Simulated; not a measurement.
# BaMoP2O8, a composed functional: a self-consistent calculation at fixed positions

Program: an electronic-structure code (development build), plane waves with its own PAW datasets. The cell is strained, with displaced atoms. It was generated, and needn't be a real material.

## Input

Lengths are in Å, energies in eV and positions fractional. Keys for the starting density, mixing and convergence are left out.

```yaml
crystal:
  lattice:
    - [4.115444, 2.641197, 0.004266]
    - [4.111298, -2.634745, 0.001266]
    - [0.647041, -0.003918, -7.80443]
  atoms:
    - { symbol: Ba, position: [0.97405, 0.002928, 0.006067] }
    - { symbol: Mo, position: [0.98673, 0.998347, 0.499985] }
    - { symbol: P, position: [0.640571, 0.619434, 0.694727] }
    - { symbol: P, position: [0.380962, 0.364822, 0.278139] }
    - { symbol: O, position: [0.267547, 0.790186, 0.697942] }
    - { symbol: O, position: [0.238982, 0.709598, 0.314812] }
    - { symbol: O, position: [0.717049, 0.243693, 0.326223] }
    - { symbol: O, position: [0.779867, 0.278236, 0.682683] }
    - { symbol: O, position: [0.744648, 0.766689, 0.571271] }
    - { symbol: O, position: [0.252597, 0.253029, 0.438111] }
    - { symbol: O, position: [0.68911, 0.688395, 0.901077] }
    - { symbol: O, position: [0.29064, 0.318092, 0.110001] }
kpoints:
  mp_grid: { grid: [4, 4, 3], shift: [0.5, 0.0, 0.0] }
magnetization:
  spin_polarized: false
scf:
  occupations: { method: fermi_dirac }
  lower_state_search: "off"
hamiltonian:
  pseudopotentials: { kind: paw }
  xc: { exchange: { slater: 0.39, b88: 0.61 }, correlation: pbe }
basis:
  ecutwfc: 420
```

## Result

- Free energy: -16743.9939 eV per cell, -1395.3328 eV per atom (its zero depends on the PAW datasets)
- Energy extrapolated to zero smearing: -16743.8532 eV per cell
- Valence electrons: 82
- k-points at the start of the run: 24
- Spin: not polarised

Electrons near each atom are the smooth valence density's integral over a sphere (radii in Å: Ba 1.40, Mo 1.40, P 1.39, O 0.95). The spheres may overlap, only waves up to 11 Å⁻¹ are summed, and the values aren't ionic charges.

| Atom | Electrons |
|---|---|
| Ba 1 | 7.32 |
| Mo 2 | 13.06 |
| P 3 | 9.58 |
| P 4 | 9.89 |
| O 5 | 5.78 |
| O 6 | 5.88 |
| O 7 | 5.92 |
| O 8 | 5.95 |
| O 9 | 6.13 |
| O 10 | 5.88 |
| O 11 | 5.66 |
| O 12 | 5.88 |

Long-wave Fourier components of the smooth valence density, as its integral over the cell times exp(-iG·r), in electrons:

| h k l | d, Å | Re | Im |
|---|---|---|---|
| 0 0 1 | 7.805 | -16.9 | -0.16 |
| 1 0 0 | 4.440 | 8.06 | 1.55 |
| 0 1 0 | 4.433 | 7.49 | -0.34 |
| 1 1 0 | 4.099 | 16.0 | 1.08 |
| 1 0 1 | 3.933 | -19.3 | -0.06 |
| 0 1 1 | 3.932 | -20.1 | 2.51 |
| 0 0 2 | 3.902 | 5.96 | -0.59 |
| 1 0 -1 | 3.789 | 7.51 | -1.40 |
| 0 1 -1 | 3.782 | 6.39 | -0.67 |
| 1 1 1 | 3.758 | 5.63 | -0.75 |
| 1 1 -1 | 3.513 | -21.9 | -0.48 |
| 0 1 2 | 2.997 | 11.8 | -1.36 |
| 1 0 2 | 2.996 | 11.6 | 1.31 |
| 1 1 2 | 2.950 | -7.81 | 2.91 |

This state isn't known to be the ground state.
